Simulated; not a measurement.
# CoBe11S12, r2SCAN: a self-consistent calculation at fixed positions

Program: an electronic-structure code (development build), plane waves with its own PAW datasets. The cell is a crystal's, with a point defect. It was generated, and needn't be a real material.

## Input

Lengths are in Å, energies in eV and positions fractional. Keys for the starting density, mixing and convergence are left out.

```yaml
crystal:
  lattice:
    - [0.0, 4.92836844, 4.92836844]
    - [4.92836844, 0.0, 4.92836844]
    - [7.39255266, 7.39255266, 0.0]
  atoms:
    - { symbol: Co, position: [0.0, 0.0, 0.0], spin: 4.0 }
    - { symbol: Be, position: [0.0, 0.0, 0.333333333] }
    - { symbol: Be, position: [0.0, 0.0, 0.666666667] }
    - { symbol: Be, position: [0.0, 0.5, 0.0] }
    - { symbol: Be, position: [0.0, 0.5, 0.333333333] }
    - { symbol: Be, position: [0.0, 0.5, 0.666666667] }
    - { symbol: Be, position: [0.5, 0.0, 0.0] }
    - { symbol: Be, position: [0.5, 0.0, 0.333333333] }
    - { symbol: Be, position: [0.5, 0.0, 0.666666667] }
    - { symbol: Be, position: [0.5, 0.5, 0.0] }
    - { symbol: Be, position: [0.5, 0.5, 0.333333333] }
    - { symbol: Be, position: [0.5, 0.5, 0.666666667] }
    - { symbol: S, position: [0.125, 0.125, 0.083333333] }
    - { symbol: S, position: [0.125, 0.125, 0.416666667] }
    - { symbol: S, position: [0.125, 0.125, 0.75] }
    - { symbol: S, position: [0.125, 0.625, 0.083333333] }
    - { symbol: S, position: [0.125, 0.625, 0.416666667] }
    - { symbol: S, position: [0.125, 0.625, 0.75] }
    - { symbol: S, position: [0.625, 0.125, 0.083333333] }
    - { symbol: S, position: [0.625, 0.125, 0.416666667] }
    - { symbol: S, position: [0.625, 0.125, 0.75] }
    - { symbol: S, position: [0.625, 0.625, 0.083333333] }
    - { symbol: S, position: [0.625, 0.625, 0.416666667] }
    - { symbol: S, position: [0.625, 0.625, 0.75] }
kpoints:
  mp_grid: { grid: [3, 3, 2], shift: [0.0, 0.0, 0.5] }
magnetization:
  spin_polarized: true
scf:
  occupations: { method: fermi_dirac, width: 0.0515 }
hamiltonian:
  pseudopotentials: { kind: paw }
  xc: r2scan
basis:
  ecutwfc: 500
total_charge: 1
```

## Result

- Free energy: -17060.5256 eV per cell, -710.8552 eV per atom (its zero depends on the PAW datasets)
- Energy extrapolated to zero smearing: -17060.5085 eV per cell
- Valence electrons: 110
- k-points at the start of the run: 6
- Spin: collinear
- Total spin moment of the cell: about 2.0 μB

Electrons near each atom are the smooth valence density's integral over a sphere (radii in Å: Co 1.39, Be 1.31, S 1.32). The spheres may overlap, only waves up to 11 Å⁻¹ are summed, and the values aren't ionic charges. The spin moments are the program's own, from other spheres that don't overlap.

| Atom | Electrons | Spin moment, μB |
|---|---|---|
| Co 1 | 17.16 | 1.79 |
| Be 2 | 2.21 | 0.00 |
| Be 3 | 2.21 | 0.00 |
| Be 4 | 2.21 | 0.00 |
| Be 5 | 2.22 | 0.00 |
| Be 6 | 2.21 | 0.00 |
| Be 7 | 2.21 | 0.00 |
| Be 8 | 2.22 | 0.00 |
| Be 9 | 2.21 | 0.00 |
| Be 10 | 2.22 | 0.00 |
| Be 11 | 2.22 | 0.00 |
| Be 12 | 2.22 | 0.00 |
| S 13 | 5.59 | 0.00 |
| S 14 | 5.53 | -0.01 |
| S 15 | 5.61 | 0.03 |
| S 16 | 5.59 | 0.00 |
| S 17 | 5.54 | -0.01 |
| S 18 | 5.54 | -0.01 |
| S 19 | 5.59 | 0.00 |
| S 20 | 5.54 | -0.01 |
| S 21 | 5.54 | -0.01 |
| S 22 | 5.54 | -0.01 |
| S 23 | 5.54 | -0.01 |
| S 24 | 5.54 | -0.01 |

Long-wave Fourier components of the smooth valence density, as its integral over the cell times exp(-iG·r), in electrons:

| h k l | d, Å | Re | Im |
|---|---|---|---|
| 0 0 1 | 8.536 | 14.4 | 0.03 |
| 1 1 1 | 6.036 | 14.0 | -0.05 |
| 0 1 0 | 5.691 | 13.9 | 0.09 |
| 0 1 1 | 5.691 | 14.0 | 0.01 |
| 1 0 0 | 5.691 | 13.9 | 0.09 |
| 1 0 1 | 5.691 | 14.0 | 0.01 |
| 1 1 2 | 4.928 | 13.6 | -0.08 |
| 1 1 0 | 4.928 | 13.7 | 0.00 |
| 0 0 2 | 4.268 | 13.2 | 0.19 |
| 0 1 2 | 4.141 | 13.3 | 0.01 |
| 0 1 -1 | 4.141 | 13.2 | 0.03 |
| 1 0 2 | 4.141 | 13.3 | 0.01 |
| 1 0 -1 | 4.141 | 13.2 | 0.03 |
| 1 1 3 | 3.485 | 12.6 | -0.01 |

This state isn't known to be the ground state.
